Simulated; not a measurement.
# Pb2Pt4O8, a composed functional: a self-consistent calculation at fixed positions

Program: an electronic-structure code (development build), plane waves with its own PAW datasets. The cell is strained, with displaced atoms. It was generated, and needn't be a real material.

## Input

Lengths are in Å, energies in eV and positions fractional. Keys for the starting density, mixing and convergence are left out.

```yaml
crystal:
  lattice:
    - [6.179674, 0.097275, -0.005225]
    - [-2.769714, 5.915955, -0.044017]
    - [-1.837385, -1.662589, 4.956041]
  atoms:
    - { symbol: Pb, position: [0.748486, 0.859842, 0.154407] }
    - { symbol: Pb, position: [0.246635, 0.145171, 0.856464] }
    - { symbol: Pt, position: [0.986332, 0.497125, 0.503996] }
    - { symbol: Pt, position: [0.474702, 0.977418, 0.46987] }
    - { symbol: Pt, position: [0.010137, 0.5017, 0.009758] }
    - { symbol: Pt, position: [0.485997, 0.488882, 0.496467] }
    - { symbol: O, position: [0.590623, 0.269206, 0.369075] }
    - { symbol: O, position: [0.411806, 0.729666, 0.657242] }
    - { symbol: O, position: [0.324593, 0.497718, 0.107072] }
    - { symbol: O, position: [0.677446, 0.501375, 0.865068] }
    - { symbol: O, position: [0.155715, 0.848998, 0.170749] }
    - { symbol: O, position: [0.849133, 0.154713, 0.829447] }
    - { symbol: O, position: [0.110721, 0.261186, 0.489801] }
    - { symbol: O, position: [0.875749, 0.731508, 0.53983] }
kpoints:
  mp_grid: { grid: [4, 3, 4], shift: [0.5, 0.0, 0.5] }
magnetization:
  spin_polarized: false
scf:
  occupations: { method: fermi_dirac }
  lower_state_search: "off"
hamiltonian:
  pseudopotentials: { kind: paw }
  xc: { exchange: { pbe: 0.84, rpbe: 0.16 }, correlation: pbe }
basis:
  ecutwfc: 420
```

## Result

- Free energy: -78448.7594 eV per cell, -5603.4828 eV per atom (its zero depends on the PAW datasets)
- Energy extrapolated to zero smearing: -78448.6867 eV per cell
- Valence electrons: 148
- k-points at the start of the run: 24
- Spin: not polarised

Electrons near each atom are the smooth valence density's integral over a sphere (radii in Å: Pb 1.40, Pt 1.40, O 0.95). The spheres may overlap, only waves up to 11 Å⁻¹ are summed, and the values aren't ionic charges.

| Atom | Electrons |
|---|---|
| Pb 1 | 11.87 |
| Pb 2 | 11.93 |
| Pt 3 | 17.28 |
| Pt 4 | 17.46 |
| Pt 5 | 17.66 |
| Pt 6 | 17.46 |
| O 7 | 5.75 |
| O 8 | 5.67 |
| O 9 | 5.78 |
| O 10 | 5.74 |
| O 11 | 5.75 |
| O 12 | 5.61 |
| O 13 | 5.65 |
| O 14 | 5.66 |

Long-wave Fourier components of the smooth valence density, as the integral over the cell of the density times exp(-iG·r), in electrons:

| h k l | d, Å | Re | Im |
|---|---|---|---|
| 0 1 0 | 5.645 | -23.6 | 0.61 |
| 1 -1 0 | 5.265 | -9.55 | 0.50 |
| 1 0 0 | 5.076 | 0.58 | -2.90 |
| 0 0 1 | 4.942 | -20.5 | -1.76 |
| 1 0 -1 | 4.711 | 20.1 | -3.20 |
| 0 1 -1 | 4.501 | -6.04 | 2.85 |
| 1 -1 -1 | 3.913 | 5.43 | -1.01 |
| 1 1 -1 | 3.379 | -15.7 | 1.47 |
| 1 -1 1 | 3.357 | 6.93 | 5.15 |
| 0 1 1 | 3.239 | 11.9 | -2.90 |
| 1 -2 0 | 3.226 | 3.36 | 2.70 |
| 1 1 0 | 3.096 | -21.8 | -2.59 |
| 2 -1 -1 | 2.976 | -25.2 | -0.37 |
| 1 0 1 | 2.956 | 21.0 | 1.68 |

This state isn't known to be the ground state.
